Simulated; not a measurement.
# WCl, PBE: a self-consistent calculation at fixed positions

Program: an electronic-structure code (development build), plane waves with its own PAW datasets. The cell is a known structure type with other elements put in, at an estimated volume. It was generated, and needn't be a real material.

## Input

Lengths are in Å, energies in eV and positions fractional. Keys for the starting density, mixing and convergence are left out.

```yaml
crystal:
  lattice:
    - [-2.792634, 2.970296, 0.0]
    - [2.792634, 0.0, 3.170167]
    - [2.792634, 2.970296, 0.0]
  atoms:
    - { symbol: W, position: [0.0, 0.0, 0.0] }
    - { symbol: Cl, position: [0.5, 0.0, 0.5] }
kpoints:
  mp_grid: { grid: [5, 6, 5], shift: [0.5, 0.5, 0.5] }
magnetization:
  spin_polarized: false
scf:
  occupations: { method: fermi_dirac }
  lower_state_search: "off"
hamiltonian:
  pseudopotentials: { kind: paw }
  xc: pbe
basis:
  ecutwfc: 420
```

## Result

- Free energy: -11458.4845 eV per cell, -5729.2422 eV per atom (its zero depends on the PAW datasets)
- Energy extrapolated to zero smearing: -11458.3655 eV per cell
- Valence electrons: 21
- k-points at the start of the run: 45
- Spin: not polarised

Electrons near each atom are the smooth valence density's integral over a sphere (radii in Å: W 1.40, Cl 1.28). The spheres may overlap, only waves up to 11 Å⁻¹ are summed, and the values aren't ionic charges.

| Atom | Electrons |
|---|---|
| W 1 | 11.81 |
| Cl 2 | 6.11 |

Long-wave Fourier components of the smooth valence density, as its integral over the cell times exp(-iG·r), in electrons:

| h k l | d, Å | Re | Im |
|---|---|---|---|
| 0 0 1 | 3.425 | 4.25 | 0.00 |
| 0 1 1 | 3.425 | 4.25 | 0.00 |
| 1 0 0 | 3.425 | 4.25 | 0.00 |
| 1 -1 0 | 3.425 | 4.25 | 0.00 |
| 0 1 0 | 3.170 | 11.3 | 0.00 |
| 1 0 1 | 2.970 | 10.5 | 0.00 |
| 1 -1 -1 | 2.793 | 9.73 | 0.00 |
| 1 1 1 | 2.167 | 6.43 | 0.00 |
| 1 -1 1 | 2.167 | 6.43 | 0.00 |
| 1 -2 -1 | 2.095 | 6.00 | 0.00 |
| 1 0 -1 | 2.095 | 6.00 | 0.00 |
| 0 1 2 | 2.035 | 5.63 | 0.00 |
| 2 -1 0 | 2.035 | 5.63 | 0.00 |
| 0 1 -1 | 1.876 | 2.44 | 0.00 |

This state isn't known to be the ground state.
